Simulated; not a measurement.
# F8Sc2Li2, PBE: a self-consistent calculation at fixed positions

Program: an electronic-structure code (development build), plane waves with its own PAW datasets. The cell is strained, with displaced atoms. It was generated, and needn't be a real material.

## Input

Lengths are in Å, energies in eV and positions fractional. Keys for the starting density, mixing and convergence are left out.

```yaml
crystal:
  lattice:
    - [-0.006002, 4.879182, 0.033289]
    - [4.947216, -0.006002, 0.011369]
    - [2.459107, 2.402921, -4.947678]
  atoms:
    - { symbol: F, position: [0.10514, 0.332235, 0.917177] }
    - { symbol: F, position: [0.797853, 0.953584, 0.434652] }
    - { symbol: F, position: [0.451908, 0.75098, 0.917225] }
    - { symbol: F, position: [0.285881, 0.611202, 0.399747] }
    - { symbol: F, position: [0.892758, 0.682446, 0.07811] }
    - { symbol: F, position: [0.183595, 0.026088, 0.572194] }
    - { symbol: F, position: [0.508759, 0.241015, 0.085413] }
    - { symbol: F, position: [0.765065, 0.359628, 0.586246] }
    - { symbol: Sc, position: [0.878356, 0.630696, 0.702563] }
    - { symbol: Sc, position: [0.105809, 0.346817, 0.2387] }
    - { symbol: Li, position: [0.349709, 0.114107, 0.77941] }
    - { symbol: Li, position: [0.6346, 0.859064, 0.24012] }
kpoints:
  mp_grid: { grid: [4, 4, 4], shift: [0.5, 0.5, 0.5] }
magnetization:
  spin_polarized: false
scf:
  occupations: { method: fermi_dirac }
  lower_state_search: "off"
hamiltonian:
  pseudopotentials: { kind: paw }
  xc: pbe
basis:
  ecutwfc: 420
```

## Result

- Free energy: -11167.7078 eV per cell, -930.6423 eV per atom (its zero depends on the PAW datasets)
- Energy extrapolated to zero smearing: -11167.7078 eV per cell
- Valence electrons: 84
- k-points at the start of the run: 32
- Spin: not polarised

Electrons near each atom are the smooth valence density's integral over a sphere (radii in Å: F 0.96, Sc 1.40, Li 1.40). The spheres may overlap, only waves up to 11 Å⁻¹ are summed, and the values aren't ionic charges.

| Atom | Electrons |
|---|---|
| F 1 | 6.80 |
| F 2 | 6.81 |
| F 3 | 6.76 |
| F 4 | 6.76 |
| F 5 | 6.77 |
| F 6 | 6.76 |
| F 7 | 6.76 |
| F 8 | 6.79 |
| Sc 9 | 10.07 |
| Sc 10 | 10.13 |
| Li 11 | 4.08 |
| Li 12 | 4.60 |

Long-wave Fourier components of the smooth valence density, as its integral over the cell times exp(-iG·r), in electrons:

| h k l | d, Å | Re | Im |
|---|---|---|---|
| 0 0 1 | 4.970 | -1.26 | -0.56 |
| 0 1 0 | 4.437 | -8.83 | -0.11 |
| 0 1 1 | 4.421 | -10.6 | -1.50 |
| 1 0 0 | 4.403 | 10.4 | -0.72 |
| 1 0 1 | 4.356 | -10.7 | -2.73 |
| 1 -1 0 | 3.478 | -0.19 | 1.77 |
| 1 1 1 | 3.469 | -0.29 | 1.42 |
| 1 1 0 | 2.862 | -14.1 | -1.71 |
| 1 -1 -1 | 2.858 | -12.7 | 2.42 |
| 1 -1 1 | 2.841 | 13.3 | -1.38 |
| 1 1 2 | 2.828 | 12.2 | 6.38 |
| 0 1 -1 | 2.759 | -3.83 | -1.56 |
| 1 0 -1 | 2.758 | -3.53 | -4.43 |
| 0 1 2 | 2.747 | -1.88 | 2.16 |

This state isn't known to be the ground state.
